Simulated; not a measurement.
# Se8Yb4Cd2, r2SCAN: a self-consistent calculation at fixed positions

Program: an electronic-structure code (development build), plane waves with its own PAW datasets. The cell is a slab in vacuum. It was generated, and needn't be a real material.

## Input

Lengths are in Å, energies in eV and positions fractional. Keys for the starting density, mixing and convergence are left out.

```yaml
crystal:
  lattice:
    - [8.28862, 0.0, 0.0]
    - [-4.162929, 7.280617, 0.0]
    - [0.0, 0.0, 15.938568]
  atoms:
    - { symbol: Se, position: [0.515645, 0.916922, 0.280613] }
    - { symbol: Se, position: [0.898536, 0.088166, 0.053942] }
    - { symbol: Se, position: [0.055487, 0.404108, 0.275921] }
    - { symbol: Se, position: [0.087958, 0.916298, 0.289811] }
    - { symbol: Se, position: [0.55866, 0.405124, 0.259895] }
    - { symbol: Se, position: [0.937731, 0.550438, 0.044179] }
    - { symbol: Se, position: [0.391599, 0.562182, 0.039812] }
    - { symbol: Se, position: [0.417062, 0.083426, 0.056875] }
    - { symbol: Yb, position: [0.882673, 0.603768, 0.37935] }
    - { symbol: Yb, position: [0.882515, 0.113722, 0.39626] }
    - { symbol: Yb, position: [0.426329, 0.081291, 0.38862] }
    - { symbol: Yb, position: [0.751615, 0.23899, 0.160518] }
    - { symbol: Cd, position: [0.097659, 0.934489, 0.111533] }
    - { symbol: Cd, position: [0.453898, 0.587733, 0.183403] }
kpoints:
  mp_grid: { grid: [3, 3, 1], shift: [0.0, 0.5, 0.0] }
magnetization:
  spin_polarized: false
scf:
  occupations: { method: fermi_dirac, width: 0.0523 }
  lower_state_search: standard
hamiltonian:
  pseudopotentials: { kind: paw }
  xc: r2scan
basis:
  ecutwfc: 500
```

## Result

- Free energy: -115590.7996 eV per cell, -8256.4857 eV per atom (its zero depends on the PAW datasets)
- Energy extrapolated to zero smearing: -115590.7088 eV per cell
- Valence electrons: 264
- k-points at the start of the run: 5
- Spin: not polarised

Electrons near each atom are the smooth valence density's integral over a sphere (radii in Å: Se 1.40, Yb 1.40, Cd 1.40). The spheres may overlap, only waves up to 11 Å⁻¹ are summed, and the values aren't ionic charges.

| Atom | Electrons |
|---|---|
| Se 1 | 15.06 |
| Se 2 | 14.83 |
| Se 3 | 14.99 |
| Se 4 | 15.02 |
| Se 5 | 15.08 |
| Se 6 | 14.70 |
| Se 7 | 14.80 |
| Se 8 | 14.87 |
| Yb 9 | 21.97 |
| Yb 10 | 21.93 |
| Yb 11 | 22.08 |
| Yb 12 | 21.90 |
| Cd 13 | 18.64 |
| Cd 14 | 18.81 |

Long-wave Fourier components of the smooth valence density, as its integral over the cell times exp(-iG·r), in electrons:

| h k l | d, Å | Re | Im |
|---|---|---|---|
| 0 0 1 | 15.939 | 32.0 | -177 |
| 0 0 2 | 7.969 | -16.0 | -1.01 |
| 0 1 0 | 7.281 | 19.8 | -23.7 |
| 1 -1 0 | 7.211 | -25.4 | -18.4 |
| 1 0 0 | 7.195 | 9.63 | 17.5 |
| 0 1 1 | 6.622 | -29.3 | -8.28 |
| 0 1 -1 | 6.622 | 2.67 | 12.3 |
| 1 -1 1 | 6.570 | -6.54 | 28.5 |
| 1 -1 -1 | 6.570 | 19.6 | -6.19 |
| 1 0 1 | 6.558 | 7.76 | -13.5 |
| 1 0 -1 | 6.558 | -18.8 | -13.0 |
| 0 1 2 | 5.375 | 13.1 | 13.0 |
| 0 1 -2 | 5.375 | 15.9 | -14.1 |
| 1 -1 2 | 5.347 | 17.0 | -13.0 |

This state isn't known to be the ground state.
